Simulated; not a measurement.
# Cu2CoSnS4, PBE +U with spin-orbit coupling: a self-consistent calculation at fixed positions

Program: an electronic-structure code (development build), plane waves with its own PAW datasets. The cell is a known structure type with other elements put in, at an estimated volume. It was generated, and needn't be a real material.

## Input

Lengths are in Å, energies in eV and positions fractional. Keys for the starting density, mixing and convergence are left out.

```yaml
crystal:
  lattice:
    - [0.0, 5.43182729, 0.0]
    - [5.43182729, 0.0, 0.0]
    - [2.71591314, 2.71591314, -5.34560785]
  atoms:
    - { symbol: Cu, position: [0.75, 0.25, 0.5], spin: 1, spin_axis: [0.99831, 0.0053, 0.05791] }
    - { symbol: Cu, position: [0.25, 0.75, 0.5], spin: 1, spin_axis: [-0.34261, 0.93624, 0.07797] }
    - { symbol: Co, position: [0.0, 0.0, 0.0], spin: 3, spin_axis: [-0.08321, -0.32757, -0.94115] }
    - { symbol: Sn, position: [0.5, 0.5, 0.0] }
    - { symbol: S, position: [0.62593, 0.62593, 0.25976] }
    - { symbol: S, position: [0.37407, 0.88569, 0.74024] }
    - { symbol: S, position: [0.11431, 0.11431, 0.25976] }
    - { symbol: S, position: [0.88569, 0.37407, 0.74024] }
kpoints:
  mp_grid: { grid: [4, 4, 4], shift: [0.0, 0.0, 0.0] }
magnetization:
  noncollinear: true
  spin_orbit: true
scf:
  occupations: { method: fermi_dirac }
hamiltonian:
  pseudopotentials: { kind: paw_fr }
  xc: pbe
  hubbard:
    projectors: all-electron-ortho-atomic
    sites:
      - { species: Co, l: d, u_eff: 2.17 }
      - { species: Cu, l: d, u_eff: 4.04 }
basis:
  ecutwfc: 420
```

## Result

- Free energy: -28013.0154 eV per cell, -3501.6269 eV per atom (its zero depends on the PAW datasets)
- Energy extrapolated to zero smearing: -28013.0122 eV per cell
- Valence electrons: 93
- k-points at the start of the run: 64
- Spin: spinor wavefunctions
- Total spin moment of the cell: about (-0.2, -0.9, -2.8) μB

Electrons near each atom are the smooth valence density's integral over a sphere (radii in Å: Cu 1.40, Co 1.39, Sn 1.40, S 1.32). The spheres may overlap, only waves up to 11 Å⁻¹ are summed, and the values aren't ionic charges. The spin moments are the program's own, under a smooth weight round each atom that overlaps its neighbours', so an atom can show some of a neighbour's spin and they needn't add up to the total.

| Atom | Electrons | Spin moment (x, y, z), μB |
|---|---|---|
| Cu 1 | 18.78 | 0.00, -0.02, -0.05 |
| Cu 2 | 18.78 | 0.00, -0.02, -0.05 |
| Co 3 | 16.42 | -0.17, -0.73, -2.16 |
| Sn 4 | 12.43 | 0.00, -0.01, -0.02 |
| S 5 | 5.47 | -0.01, -0.03, -0.08 |
| S 6 | 5.47 | -0.01, -0.03, -0.08 |
| S 7 | 5.47 | -0.01, -0.03, -0.08 |
| S 8 | 5.47 | -0.01, -0.03, -0.08 |

Eigenvalues of the Hubbard occupation matrices (spin and orbital together):

- Cu 1 3d: 0.97 0.98 0.98 0.98 0.98 0.99 0.99 0.99 0.99 0.99
- Cu 2 3d: 0.97 0.98 0.98 0.98 0.98 0.99 0.99 0.99 0.99 0.99
- Co 3 3d: 0.19 0.20 0.21 0.97 0.98 0.98 0.99 0.99 0.99 0.99

Long-wave Fourier components of the smooth valence density, as its integral over the cell times exp(-iG·r), in electrons:

| h k l | d, Å | Re | Im |
|---|---|---|---|
| 0 0 1 | 5.346 | -9.25 | 0.00 |
| 0 1 0 | 4.843 | 4.40 | 0.00 |
| 1 0 0 | 4.843 | 4.40 | 0.00 |
| 0 1 1 | 4.843 | 4.40 | 0.00 |
| 1 0 1 | 4.843 | 4.40 | 0.00 |
| 1 -1 0 | 3.841 | -8.64 | 0.00 |
| 1 1 1 | 3.841 | -8.64 | 0.00 |
| 1 1 0 | 3.119 | 50.8 | -11.2 |
| 1 -1 1 | 3.119 | 50.8 | -11.2 |
| 1 -1 -1 | 3.119 | 50.8 | 11.2 |
| 1 1 2 | 3.119 | 50.8 | 11.2 |
| 0 1 -1 | 2.980 | 4.17 | 0.00 |
| 1 0 -1 | 2.980 | 4.17 | 0.00 |
| 0 1 2 | 2.980 | 4.17 | 0.00 |

This state isn't known to be the ground state.
